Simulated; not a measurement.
# HgYb, PBE: a self-consistent calculation at fixed positions

Program: an electronic-structure code (development build), plane waves with its own PAW datasets. The cell is a slab in vacuum. It was generated, and needn't be a real material.

## Input

Lengths are in Å, energies in eV and positions fractional. Keys for the starting density, mixing and convergence are left out.

```yaml
crystal:
  lattice:
    - [5.381323, 0.0, 0.0]
    - [2.779439, 4.498023, 0.0]
    - [0.0, 0.0, 9.857858]
  atoms:
    - { symbol: Hg, position: [0.916452, 0.951241, 0.043171] }
    - { symbol: Yb, position: [0.182769, 0.260153, 0.200462] }
kpoints:
  mp_grid: { grid: [4, 4, 1], shift: [0.0, 0.5, 0.0] }
magnetization:
  spin_polarized: false
scf:
  occupations: { method: fermi_dirac }
  lower_state_search: "off"
hamiltonian:
  pseudopotentials: { kind: paw }
  xc: pbe
basis:
  ecutwfc: 420
```

## Result

- Free energy: -27607.4207 eV per cell, -13803.7103 eV per atom (its zero depends on the PAW datasets)
- Energy extrapolated to zero smearing: -27607.3944 eV per cell
- Valence electrons: 44
- k-points at the start of the run: 8
- Spin: not polarised

Electrons near each atom are the smooth valence density's integral over a sphere (radii in Å: Hg 1.40, Yb 1.40). The spheres may overlap, only waves up to 11 Å⁻¹ are summed, and the values aren't ionic charges.

| Atom | Electrons |
|---|---|
| Hg 1 | 18.51 |
| Yb 2 | 21.93 |

Long-wave Fourier components of the smooth valence density, as the integral over the cell of the density times exp(-iG·r), in electrons:

| h k l | d, Å | Re | Im |
|---|---|---|---|
| 0 0 1 | 9.858 | 25.4 | -26.8 |
| 0 0 2 | 4.929 | -2.22 | -20.5 |
| 1 1 0 | 4.658 | -7.59 | 5.00 |
| 1 0 0 | 4.578 | 22.0 | -9.90 |
| 0 1 0 | 4.498 | 14.0 | -14.7 |
| 1 1 1 | 4.212 | 1.25 | 23.2 |
| 1 1 -1 | 4.212 | 7.92 | -5.31 |
| 1 0 1 | 4.152 | 0.79 | -8.92 |
| 1 0 -1 | 4.152 | 29.8 | 13.1 |
| 0 1 1 | 4.092 | -3.09 | -4.14 |
| 0 1 -1 | 4.092 | 30.5 | 1.38 |
| 1 1 2 | 3.385 | 22.9 | 18.5 |
| 1 1 -2 | 3.385 | 19.7 | 8.87 |
| 1 0 2 | 3.354 | -1.50 | 8.48 |

This state isn't known to be the ground state.
